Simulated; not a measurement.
# Rh3TmB2, PBE +U: a self-consistent calculation at fixed positions

Program: an electronic-structure code (development build), plane waves with its own PAW datasets. The cell is a known structure type with other elements put in, at an estimated volume. It was generated, and needn't be a real material.

## Input

Lengths are in Å, energies in eV and positions fractional. Keys for the starting density, mixing and convergence are left out.

```yaml
crystal:
  lattice:
    - [5.36343024, 0.0, 0.0]
    - [-2.68171462, 4.64486924, 0.0]
    - [0.0, 0.0, 3.0725029]
  atoms:
    - { symbol: Rh, position: [0.5, 0.0, 0.5], spin: 1.0 }
    - { symbol: Rh, position: [0.5, 0.5, 0.5], spin: 1.0 }
    - { symbol: Rh, position: [0.0, 0.5, 0.5], spin: 1.0 }
    - { symbol: Tm, position: [0.0, 0.0, 0.0], spin: 2.0 }
    - { symbol: B, position: [0.3333, 0.6667, 0.0] }
    - { symbol: B, position: [0.6666, 0.3333, 0.0] }
kpoints:
  mp_grid: { grid: [4, 4, 6], shift: [0.0, 0.0, 0.5] }
magnetization:
  spin_polarized: true
scf:
  occupations: { method: fermi_dirac }
hamiltonian:
  pseudopotentials: { kind: paw }
  xc: pbe
  hubbard:
    projectors: all-electron-ortho-atomic
    sites:
      - { species: Rh, l: d, u: 1.76, j: 0.58 }
      - { species: Tm, l: f, u: 4.41, j: 0.49 }
basis:
  ecutwfc: 420
```

## Result

- Free energy: -32432.8881 eV per cell, -5405.4814 eV per atom (its zero depends on the PAW datasets)
- Energy extrapolated to zero smearing: -32432.8218 eV per cell
- Valence electrons: 80
- k-points at the start of the run: 48 (the crystal's symmetry wasn't imposed)
- Spin: collinear
- Total spin moment of the cell: about 1.6 μB

Electrons near each atom are the smooth valence density's integral over a sphere (radii in Å: Rh 1.40, Tm 1.40, B 1.15). The spheres may overlap, only waves up to 11 Å⁻¹ are summed, and the values aren't ionic charges. The spin moments are the program's own, from other spheres that don't overlap.

| Atom | Electrons | Spin moment, μB |
|---|---|---|
| Rh 1 | 16.80 | 0.00 |
| Rh 2 | 16.80 | -0.01 |
| Rh 3 | 16.80 | -0.01 |
| Tm 4 | 20.88 | 1.60 |
| B 5 | 3.07 | 0.00 |
| B 6 | 3.07 | 0.00 |

Long-wave Fourier components of the smooth valence density, as its integral over the cell times exp(-iG·r), in electrons:

| h k l | d, Å | Re | Im |
|---|---|---|---|
| 0 1 0 | 4.645 | 3.07 | 0.00 |
| 1 0 0 | 4.645 | 3.07 | 0.00 |
| 1 -1 0 | 4.645 | 3.07 | 0.00 |
| 0 0 1 | 3.072 | -14.1 | 0.00 |
| 1 1 0 | 2.682 | 7.00 | 0.00 |
| 1 -2 0 | 2.682 | 7.00 | 0.00 |
| 2 -1 0 | 2.682 | 7.00 | 0.00 |
| 0 1 1 | 2.563 | 22.4 | 0.00 |
| 0 1 -1 | 2.563 | 22.4 | 0.00 |
| 1 0 1 | 2.563 | 22.4 | 0.00 |
| 1 0 -1 | 2.563 | 22.4 | 0.00 |
| 1 -1 1 | 2.563 | 22.4 | 0.00 |
| 1 -1 -1 | 2.563 | 22.4 | 0.00 |
| 0 2 0 | 2.322 | 36.9 | 0.00 |

This state isn't known to be the ground state. An open f shell has many self-consistent states, and a run often ends in a higher one.
